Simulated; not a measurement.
# LiGe, r2SCAN: a self-consistent calculation at fixed positions

Program: an electronic-structure code (development build), plane waves with its own PAW datasets. The cell is a known structure type with other elements put in, then strained and with its atoms displaced. It was generated, and needn't be a real material.

## Input

Lengths are in Å, energies in eV and positions fractional. Keys for the starting density, mixing and convergence are left out.

```yaml
crystal:
  lattice:
    - [-0.024924, 2.412123, 2.386555]
    - [2.590845, -0.06638, 2.428011]
    - [2.545751, 2.408485, -0.021286]
  atoms:
    - { symbol: Li, position: [0.466167, 0.536069, 0.492632] }
    - { symbol: Ge, position: [0.008786, 0.01917, 0.963935] }
kpoints:
  mp_grid: { grid: [6, 6, 6], shift: [0.0, 0.0, 0.0] }
magnetization:
  spin_polarized: false
scf:
  occupations: { method: fermi_dirac, width: 0.0309 }
  lower_state_search: "off"
hamiltonian:
  pseudopotentials: { kind: paw }
  xc: r2scan
basis:
  ecutwfc: 500
```

## Result

- Free energy: -4507.3232 eV per cell, -2253.6616 eV per atom (its zero depends on the PAW datasets)
- Energy extrapolated to zero smearing: -4507.3213 eV per cell
- Valence electrons: 17
- k-points at the start of the run: 112
- Spin: not polarised

Electrons near each atom are the smooth valence density's integral over a sphere (radii in Å: Li 1.40, Ge 1.40). The spheres may overlap, only waves up to 11 Å⁻¹ are summed, and the values aren't ionic charges.

| Atom | Electrons |
|---|---|
| Li 1 | 3.26 |
| Ge 2 | 12.72 |

Long-wave Fourier components of the smooth valence density, as the integral over the cell of the density times exp(-iG·r), in electrons:

| h k l | d, Å | Re | Im |
|---|---|---|---|
| 0 1 0 | 2.920 | 7.62 | -0.72 |
| 1 0 0 | 2.853 | 7.57 | -0.91 |
| 0 0 1 | 2.853 | 7.31 | 2.03 |
| 1 1 1 | 2.817 | 7.47 | 0.41 |
| 0 1 1 | 2.580 | 10.4 | 0.63 |
| 1 0 1 | 2.442 | 9.86 | 1.85 |
| 1 1 0 | 2.417 | 9.82 | -1.48 |
| 1 -1 0 | 1.799 | 7.91 | 1.02 |
| 1 2 1 | 1.771 | 7.93 | -0.72 |
| 1 0 -1 | 1.757 | 7.65 | -1.60 |
| 1 1 2 | 1.750 | 7.65 | 1.90 |
| 0 1 -1 | 1.740 | 7.41 | -2.57 |
| 2 1 1 | 1.696 | 7.65 | 0.30 |
| 0 2 1 | 1.558 | 4.68 | 0.42 |

This state isn't known to be the ground state.
